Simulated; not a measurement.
# Cd2Ir2Ba, r2SCAN: a self-consistent calculation at fixed positions

Program: an electronic-structure code (development build), plane waves with its own PAW datasets. The cell is a known structure type with other elements put in, at an estimated volume. It was generated, and needn't be a real material.

## Input

Lengths are in Å, energies in eV and positions fractional. Keys for the starting density, mixing and convergence are left out.

```yaml
crystal:
  lattice:
    - [0.0, 4.179812, 0.0]
    - [4.179812, 0.0, 0.0]
    - [2.089906, 2.089906, -6.658464]
  atoms:
    - { symbol: Cd, position: [0.3523, 0.3523, 0.2954] }
    - { symbol: Cd, position: [0.6477, 0.6477, 0.7046] }
    - { symbol: Ir, position: [0.75, 0.25, 0.5] }
    - { symbol: Ir, position: [0.25, 0.75, 0.5] }
    - { symbol: Ba, position: [0.0, 0.0, 0.0] }
kpoints:
  mp_grid: { grid: [5, 5, 3], shift: [0.5, 0.5, 0.5] }
magnetization:
  spin_polarized: false
scf:
  occupations: { method: fermi_dirac }
  lower_state_search: "off"
hamiltonian:
  pseudopotentials: { kind: paw }
  xc: r2scan
basis:
  ecutwfc: 500
```

## Result

- Free energy: -46395.8369 eV per cell, -9279.1674 eV per atom (its zero depends on the PAW datasets)
- Energy extrapolated to zero smearing: -46395.7554 eV per cell
- Valence electrons: 84
- k-points at the start of the run: 24
- Spin: not polarised

Electrons near each atom are the smooth valence density's integral over a sphere (radii in Å: Cd 1.40, Ir 1.40, Ba 1.40). The spheres may overlap, only waves up to 11 Å⁻¹ are summed, and the values aren't ionic charges.

| Atom | Electrons |
|---|---|
| Cd 1 | 19.31 |
| Cd 2 | 19.31 |
| Ir 3 | 16.11 |
| Ir 4 | 16.11 |
| Ba 5 | 7.35 |

Long-wave Fourier components of the smooth valence density, as its integral over the cell times exp(-iG·r), in electrons:

| h k l | d, Å | Re | Im |
|---|---|---|---|
| 0 0 1 | 6.659 | -33.0 | 0.00 |
| 0 1 0 | 3.988 | -13.8 | 0.00 |
| 0 1 1 | 3.988 | -13.8 | 0.00 |
| 1 0 0 | 3.988 | -13.8 | 0.00 |
| 1 0 1 | 3.988 | -13.8 | 0.00 |
| 0 0 2 | 3.329 | 1.58 | 0.00 |
| 0 1 2 | 3.043 | 28.8 | 0.00 |
| 0 1 -1 | 3.043 | 28.8 | 0.00 |
| 1 0 2 | 3.043 | 28.8 | 0.00 |
| 1 0 -1 | 3.043 | 28.8 | 0.00 |
| 1 1 1 | 2.956 | 10.3 | 0.00 |
| 1 -1 0 | 2.956 | 10.3 | 0.00 |
| 1 1 0 | 2.701 | 13.6 | 0.00 |
| 1 1 2 | 2.701 | 13.6 | 0.00 |

This state isn't known to be the ground state.
